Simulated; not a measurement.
# ReMgSr2O6, PBE +U: a self-consistent calculation at fixed positions

Program: an electronic-structure code (development build), plane waves with its own PAW datasets. The cell is a known structure type with other elements put in, at an estimated volume. It was generated, and needn't be a real material.

## Input

Lengths are in Å, energies in eV and positions fractional. Keys for the starting density, mixing and convergence are left out.

```yaml
crystal:
  lattice:
    - [0.0, 4.04457235, 4.04457235]
    - [4.04457235, 0.0, 4.04457235]
    - [4.04457235, 4.04457235, 0.0]
  atoms:
    - { symbol: Re, position: [0.0, 0.0, 0.0], spin: 1.0 }
    - { symbol: Mg, position: [0.5, 0.5, 0.5] }
    - { symbol: Sr, position: [0.25, 0.25, 0.25] }
    - { symbol: Sr, position: [0.75, 0.75, 0.75] }
    - { symbol: O, position: [0.759607174, 0.240392826, 0.240392826] }
    - { symbol: O, position: [0.240392826, 0.759607174, 0.759607174] }
    - { symbol: O, position: [0.240392826, 0.759607174, 0.240392826] }
    - { symbol: O, position: [0.759607174, 0.240392826, 0.759607174] }
    - { symbol: O, position: [0.240392826, 0.240392826, 0.759607174] }
    - { symbol: O, position: [0.759607174, 0.759607174, 0.240392826] }
kpoints:
  mp_grid: { grid: [4, 4, 4], shift: [0.0, 0.0, 0.0] }
magnetization:
  spin_polarized: true
scf:
  occupations: { method: gaussian, width: 0.0123 }
hamiltonian:
  pseudopotentials: { kind: paw }
  xc: pbe
  hubbard:
    projectors: all-electron-ortho-atomic
    sites: [{ species: Re, l: d, u_eff: 2.47 }]
basis:
  ecutwfc: 420
```

## Result

- Free energy: -23291.7466 eV per cell, -2329.1747 eV per atom (its zero depends on the PAW datasets)
- Energy extrapolated to zero smearing: -23291.7466 eV per cell
- Valence electrons: 81
- k-points at the start of the run: 36 (the crystal's symmetry wasn't imposed)
- Spin: collinear
- Total spin moment of the cell: about 1.0 μB

Electrons near each atom are the smooth valence density's integral over a sphere (radii in Å: Re 1.40, Mg 1.40, Sr 1.40, O 0.95). The spheres may overlap, only waves up to 11 Å⁻¹ are summed, and the values aren't ionic charges. The spin moments are the program's own, from other spheres that don't overlap.

| Atom | Electrons | Spin moment, μB |
|---|---|---|
| Re 1 | 14.46 | 0.49 |
| Mg 2 | 9.55 | 0.00 |
| Sr 3 | 7.99 | 0.01 |
| Sr 4 | 7.99 | 0.01 |
| O 5 | 5.71 | 0.01 |
| O 6 | 5.71 | 0.01 |
| O 7 | 5.71 | 0.01 |
| O 8 | 5.71 | 0.01 |
| O 9 | 5.71 | 0.01 |
| O 10 | 5.71 | 0.01 |

Eigenvalues of the Hubbard occupation matrices (spin up; spin down):

- Re 1 5d: 0.43 0.43 0.49 0.49 0.92; 0.35 0.39 0.39 0.42 0.42

Long-wave Fourier components of the smooth valence density, as its integral over the cell times exp(-iG·r), in electrons:

| h k l | d, Å | Re | Im |
|---|---|---|---|
| 0 0 1 | 4.670 | 4.75 | 0.00 |
| 0 1 0 | 4.670 | 4.75 | 0.00 |
| 1 0 0 | 4.670 | 4.75 | 0.00 |
| 1 1 1 | 4.670 | 4.74 | 0.00 |
| 0 1 1 | 4.045 | 16.3 | 0.00 |
| 1 0 1 | 4.045 | 16.3 | 0.00 |
| 1 1 0 | 4.045 | 16.3 | 0.00 |
| 1 2 1 | 2.860 | 14.5 | 0.00 |
| 2 1 1 | 2.860 | 14.5 | 0.00 |
| 0 1 -1 | 2.860 | 14.6 | 0.00 |
| 1 0 -1 | 2.860 | 14.6 | 0.00 |
| 1 1 2 | 2.860 | 14.5 | 0.00 |
| 1 -1 0 | 2.860 | 14.6 | 0.00 |
| 0 1 2 | 2.439 | -0.67 | 0.00 |

This state isn't known to be the ground state.
